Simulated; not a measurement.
# IHg3Ba2, PBE: a self-consistent calculation at fixed positions

Program: an electronic-structure code (development build), plane waves with its own PAW datasets. The cell is a known structure type with other elements put in, at an estimated volume. It was generated, and needn't be a real material.

## Input

Lengths are in Å, energies in eV and positions fractional. Keys for the starting density, mixing and convergence are left out.

```yaml
crystal:
  lattice:
    - [2.58019, 4.46902, 0.0]
    - [-2.58019, 4.46902, 0.0]
    - [0.0, 0.0, 8.750795]
  atoms:
    - { symbol: I, position: [0.0, 0.0, 0.5] }
    - { symbol: Hg, position: [0.3333, 0.3334, 0.1455] }
    - { symbol: Hg, position: [0.6667, 0.6666, 0.8545] }
    - { symbol: Hg, position: [0.0, 0.0, 0.0] }
    - { symbol: Ba, position: [0.3333, 0.3334, 0.80057] }
    - { symbol: Ba, position: [0.6667, 0.6666, 0.19943] }
kpoints:
  mp_grid: { grid: [4, 4, 2], shift: [0.0, 0.0, 0.5] }
magnetization:
  spin_polarized: false
scf:
  occupations: { method: fermi_dirac }
  lower_state_search: "off"
hamiltonian:
  pseudopotentials: { kind: paw }
  xc: pbe
basis:
  ecutwfc: 420
```

## Result

- Free energy: -60854.8601 eV per cell, -10142.4767 eV per atom (its zero depends on the PAW datasets)
- Energy extrapolated to zero smearing: -60854.7828 eV per cell
- Valence electrons: 97
- k-points at the start of the run: 10
- Spin: not polarised

Electrons near each atom are the smooth valence density's integral over a sphere (radii in Å: I 1.40, Hg 1.40, Ba 1.40). The spheres may overlap, only waves up to 11 Å⁻¹ are summed, and the values aren't ionic charges.

| Atom | Electrons |
|---|---|
| I 1 | 15.07 |
| Hg 2 | 18.72 |
| Hg 3 | 18.72 |
| Hg 4 | 18.62 |
| Ba 5 | 7.48 |
| Ba 6 | 7.48 |

Long-wave Fourier components of the smooth valence density, as its integral over the cell times exp(-iG·r), in electrons:

| h k l | d, Å | Re | Im |
|---|---|---|---|
| 0 0 1 | 8.751 | 31.3 | 0.00 |
| 0 1 0 | 4.469 | 7.42 | 0.00 |
| 1 0 0 | 4.469 | 7.44 | 0.00 |
| 1 1 0 | 4.469 | 7.44 | 0.00 |
| 0 0 2 | 4.375 | 11.7 | 0.00 |
| 0 1 1 | 3.980 | -20.4 | 0.00 |
| 0 1 -1 | 3.980 | 4.07 | 0.00 |
| 1 0 1 | 3.980 | -20.4 | 0.00 |
| 1 0 -1 | 3.980 | 4.09 | 0.00 |
| 1 1 1 | 3.980 | 4.09 | 0.00 |
| 1 1 -1 | 3.980 | -20.4 | 0.00 |
| 0 1 2 | 3.126 | 11.8 | 0.00 |
| 0 1 -2 | 3.126 | 47.5 | 0.00 |
| 1 0 2 | 3.126 | 11.8 | 0.00 |

This state isn't known to be the ground state.
